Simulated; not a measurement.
# Na4Sc4As4S16, a composed functional: a self-consistent calculation at fixed positions

Program: an electronic-structure code (development build), plane waves with its own PAW datasets. The cell is a slab in vacuum. It was generated, and needn't be a real material.

## Input

Lengths are in Å, energies in eV and positions fractional. Keys for the starting density, mixing and convergence are left out.

```yaml
crystal:
  lattice:
    - [9.521931, 0.0, 0.0]
    - [-0.039783, 5.747917, 0.0]
    - [0.0, 0.0, 26.62560573]
  atoms:
    - { symbol: Na, position: [0.753373, 0.612328, 0.39732852] }
    - { symbol: Na, position: [0.750448, 0.210354, 0.590933] }
    - { symbol: Na, position: [0.242529, 0.124716, 0.46970552] }
    - { symbol: Na, position: [0.238676, 0.715667, 0.66827568] }
    - { symbol: Sc, position: [0.482629, 0.996744, 0.31924156] }
    - { symbol: Sc, position: [0.517241, 0.650661, 0.51998968] }
    - { symbol: Sc, position: [0.040221, 0.988545, 0.33018356] }
    - { symbol: Sc, position: [0.987611, 0.623594, 0.52241012] }
    - { symbol: As, position: [0.248156, 0.585928, 0.37587463] }
    - { symbol: As, position: [0.243674, 0.230346, 0.58327608] }
    - { symbol: As, position: [0.781937, 0.047204, 0.46771253] }
    - { symbol: As, position: [0.72767, 0.674887, 0.67442369] }
    - { symbol: S, position: [0.419248, 0.526206, 0.34666558] }
    - { symbol: S, position: [0.421247, 0.15297, 0.55564586] }
    - { symbol: S, position: [0.544312, 0.917169, 0.43781939] }
    - { symbol: S, position: [0.572689, 0.568878, 0.63494436] }
    - { symbol: S, position: [0.060588, 0.509541, 0.34904001] }
    - { symbol: S, position: [0.040807, 0.147013, 0.54784557] }
    - { symbol: S, position: [0.928627, 0.924023, 0.43510955] }
    - { symbol: S, position: [0.932915, 0.532162, 0.63017162] }
    - { symbol: S, position: [0.255023, 0.581733, 0.4598848] }
    - { symbol: S, position: [0.242168, 0.148498, 0.65399196] }
    - { symbol: S, position: [0.746021, 0.419395, 0.49216033] }
    - { symbol: S, position: [0.752106, 0.022928, 0.68075844] }
    - { symbol: S, position: [0.760252, 0.211929, 0.32742682] }
    - { symbol: S, position: [0.737794, 0.864584, 0.52755367] }
    - { symbol: S, position: [0.238198, 0.996576, 0.37559143] }
    - { symbol: S, position: [0.223845, 0.622586, 0.57415628] }
kpoints:
  mp_grid: { grid: [2, 3, 1], shift: [0.0, 0.5, 0.0] }
magnetization:
  spin_polarized: false
scf:
  occupations: { method: fermi_dirac }
  lower_state_search: "off"
hamiltonian:
  pseudopotentials: { kind: paw }
  xc:
    exchange: { pbe: { weight: 1.0, kappa: 1.079, mu: 0.2586 } }
    correlation: pbe
efield:
  axis: 3
  dipole_correction: true
  amplitude: -0.036
basis:
  ecutwfc: 420
```

## Result

- Free energy: -48679.8402 eV per cell, -1738.5657 eV per atom (its zero depends on the PAW datasets)
- Energy extrapolated to zero smearing: -48679.5599 eV per cell
- Valence electrons: 236
- k-points at the start of the run: 4
- Spin: not polarised

Electrons near each atom are the smooth valence density's integral over a sphere (radii in Å: Na 1.40, Sc 1.40, As 1.40, S 1.32). The spheres may overlap, only waves up to 11 Å⁻¹ are summed, and the values aren't ionic charges.

| Atom | Electrons |
|---|---|
| Na 1 | 8.29 |
| Na 2 | 8.38 |
| Na 3 | 8.36 |
| Na 4 | 8.28 |
| Sc 5 | 9.22 |
| Sc 6 | 9.36 |
| Sc 7 | 9.51 |
| Sc 8 | 9.30 |
| As 9 | 15.31 |
| As 10 | 15.29 |
| As 11 | 15.37 |
| As 12 | 14.80 |
| S 13 | 5.88 |
| S 14 | 5.75 |
| S 15 | 5.25 |
| S 16 | 5.69 |
| S 17 | 5.61 |
| S 18 | 5.40 |
| S 19 | 6.07 |
| S 20 | 5.20 |
| S 21 | 5.36 |
| S 22 | 5.67 |
| S 23 | 5.45 |
| S 24 | 5.48 |
| S 25 | 5.15 |
| S 26 | 5.83 |
| S 27 | 5.54 |
| S 28 | 5.38 |

Long-wave Fourier components of the smooth valence density, as its integral over the cell times exp(-iG·r), in electrons:

| h k l | d, Å | Re | Im |
|---|---|---|---|
| 0 0 1 | 26.626 | -177 | -2.60 |
| 0 0 2 | 13.313 | 52.8 | 1.56 |
| 1 0 0 | 9.522 | 4.42 | -1.86 |
| 1 0 1 | 8.966 | -18.4 | 0.56 |
| 1 0 -1 | 8.966 | 8.25 | 3.07 |
| 0 0 3 | 8.875 | 33.4 | 3.01 |
| 1 0 2 | 7.745 | 15.2 | 3.90 |
| 1 0 -2 | 7.745 | -4.67 | -0.46 |
| 0 0 4 | 6.656 | -32.4 | -8.06 |
| 1 0 3 | 6.492 | 6.22 | -13.8 |
| 1 0 -3 | 6.492 | -11.1 | -10.6 |
| 0 1 0 | 5.748 | 3.58 | 13.8 |
| 0 1 1 | 5.619 | -2.60 | -18.2 |
| 0 1 -1 | 5.619 | -1.45 | 5.98 |

This state isn't known to be the ground state.
